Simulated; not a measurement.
# Eu4Pd4Pb4, r2SCAN: a self-consistent calculation at fixed positions

Program: an electronic-structure code (development build), plane waves with its own PAW datasets. The cell is a known structure type with other elements put in, at an estimated volume. It was generated, and needn't be a real material.

## Input

Lengths are in Å, energies in eV and positions fractional. Keys for the starting density, mixing and convergence are left out.

```yaml
crystal:
  lattice:
    - [7.839826, 0.0, 0.0]
    - [0.0, 4.908413, 0.0]
    - [0.0, 0.0, 8.368424]
  atoms:
    - { symbol: Eu, position: [0.0, 0.25, 0.7] }
    - { symbol: Eu, position: [0.5, 0.75, 0.2] }
    - { symbol: Eu, position: [0.5, 0.25, 0.8] }
    - { symbol: Eu, position: [0.0, 0.75, 0.3] }
    - { symbol: Pd, position: [0.199, 0.25, 0.09] }
    - { symbol: Pd, position: [0.301, 0.75, 0.59] }
    - { symbol: Pd, position: [0.699, 0.25, 0.41] }
    - { symbol: Pd, position: [0.801, 0.75, 0.91] }
    - { symbol: Pb, position: [0.301, 0.25, 0.41] }
    - { symbol: Pb, position: [0.199, 0.75, 0.91] }
    - { symbol: Pb, position: [0.801, 0.25, 0.09] }
    - { symbol: Pb, position: [0.699, 0.75, 0.59] }
kpoints:
  mp_grid: { grid: [3, 4, 2], shift: [0.5, 0.5, 0.5] }
magnetization:
  spin_polarized: false
scf:
  occupations: { method: fermi_dirac, width: 0.0903 }
hamiltonian:
  pseudopotentials: { kind: paw }
  xc: r2scan
basis:
  ecutwfc: 500
```

## Result

- Free energy: -110725.7451 eV per cell, -9227.1454 eV per atom (its zero depends on the PAW datasets)
- Energy extrapolated to zero smearing: -110725.4828 eV per cell
- Valence electrons: 196
- k-points at the start of the run: 12 (the crystal's symmetry wasn't imposed)
- Spin: not polarised

Electrons near each atom are the smooth valence density's integral over a sphere (radii in Å: Eu 1.40, Pd 1.40, Pb 1.40). The spheres may overlap, only waves up to 11 Å⁻¹ are summed, and the values aren't ionic charges.

| Atom | Electrons |
|---|---|
| Eu 1 | 14.61 |
| Eu 2 | 14.61 |
| Eu 3 | 14.61 |
| Eu 4 | 14.61 |
| Pd 5 | 17.21 |
| Pd 6 | 17.21 |
| Pd 7 | 17.21 |
| Pd 8 | 17.21 |
| Pb 9 | 12.14 |
| Pb 10 | 12.14 |
| Pb 11 | 12.14 |
| Pb 12 | 12.14 |

Long-wave Fourier components of the smooth valence density, as its integral over the cell times exp(-iG·r), in electrons:

| h k l | d, Å | Re | Im |
|---|---|---|---|
| 1 0 1 | 5.721 | 12.0 | 0.00 |
| 1 0 -1 | 5.721 | 12.0 | 0.00 |
| 0 1 1 | 4.234 | -5.81 | -0.01 |
| 0 1 -1 | 4.234 | 5.81 | 0.01 |
| 0 0 2 | 4.184 | 1.91 | 0.00 |
| 2 0 0 | 3.920 | -28.4 | 0.00 |
| 1 1 1 | 3.725 | -14.1 | 0.00 |
| 1 1 -1 | 3.725 | -14.1 | 0.00 |
| 1 -1 1 | 3.725 | 14.1 | 0.00 |
| 1 -1 -1 | 3.725 | 14.1 | 0.00 |
| 1 0 2 | 3.691 | -15.1 | 0.00 |
| 1 0 -2 | 3.691 | 15.1 | 0.00 |
| 2 0 1 | 3.550 | -5.49 | 0.00 |
| 2 0 -1 | 3.550 | 5.49 | 0.00 |

This state isn't known to be the ground state.
